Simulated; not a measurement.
# Pb2ZnNa6, PBE: a self-consistent calculation at fixed positions

Program: an electronic-structure code (development build), plane waves with its own PAW datasets. The cell is a known structure type with other elements put in, then strained and with its atoms displaced. It was generated, and needn't be a real material.

## Input

Lengths are in Å, energies in eV and positions fractional. Keys for the starting density, mixing and convergence are left out.

```yaml
crystal:
  lattice:
    - [-0.136768, 5.580768, -0.012516]
    - [5.224292, -2.916288, -0.020922]
    - [1.388043, -0.011587, -9.236712]
  atoms:
    - { symbol: Pb, position: [0.125422, 0.288579, 0.748233] }
    - { symbol: Pb, position: [0.852198, 0.700009, 0.23501] }
    - { symbol: Zn, position: [0.007885, 0.011668, 0.990562] }
    - { symbol: Na, position: [0.48007, 0.945161, 0.722492] }
    - { symbol: Na, position: [0.569127, 0.060453, 0.272492] }
    - { symbol: Na, position: [0.293015, 0.592894, 0.078553] }
    - { symbol: Na, position: [0.705166, 0.415555, 0.931024] }
    - { symbol: Na, position: [0.177045, 0.360884, 0.409442] }
    - { symbol: Na, position: [0.845298, 0.665003, 0.601452] }
kpoints:
  mp_grid: { grid: [4, 4, 2], shift: [0.0, 0.0, 0.5] }
magnetization:
  spin_polarized: false
scf:
  occupations: { method: fermi_dirac }
  lower_state_search: "off"
hamiltonian:
  pseudopotentials: { kind: paw }
  xc: pbe
basis:
  ecutwfc: 420
```

## Result

- Free energy: -36051.2209 eV per cell, -4005.6912 eV per atom (its zero depends on the PAW datasets)
- Energy extrapolated to zero smearing: -36051.1908 eV per cell
- Valence electrons: 94
- k-points at the start of the run: 16
- Spin: not polarised

Electrons near each atom are the smooth valence density's integral over a sphere (radii in Å: Pb 1.40, Zn 1.40, Na 1.40). The spheres may overlap, only waves up to 11 Å⁻¹ are summed, and the values aren't ionic charges.

| Atom | Electrons |
|---|---|
| Pb 1 | 12.15 |
| Pb 2 | 12.13 |
| Zn 3 | 11.24 |
| Na 4 | 8.25 |
| Na 5 | 8.24 |
| Na 6 | 8.27 |
| Na 7 | 8.27 |
| Na 8 | 8.23 |
| Na 9 | 8.22 |

Long-wave Fourier components of the smooth valence density, as its integral over the cell times exp(-iG·r), in electrons:

| h k l | d, Å | Re | Im |
|---|---|---|---|
| 0 0 1 | 9.229 | 11.1 | 0.71 |
| 0 1 0 | 5.090 | -3.42 | -0.15 |
| 1 -1 0 | 4.995 | 9.25 | 2.71 |
| 1 0 0 | 4.792 | 13.3 | 2.20 |
| 0 1 1 | 4.779 | 15.2 | 2.11 |
| 0 0 2 | 4.615 | -10.9 | -2.42 |
| 1 -1 -1 | 4.529 | 8.31 | -2.47 |
| 1 0 1 | 4.393 | 8.51 | 2.86 |
| 1 -1 1 | 4.268 | -0.14 | -0.81 |
| 0 1 -1 | 4.193 | -7.55 | -1.79 |
| 1 0 -1 | 4.126 | -2.64 | -0.94 |
| 0 1 2 | 3.715 | 11.1 | 0.10 |
| 1 -1 -2 | 3.516 | 14.5 | -2.56 |
| 1 0 2 | 3.459 | 11.3 | -3.75 |

This state isn't known to be the ground state.
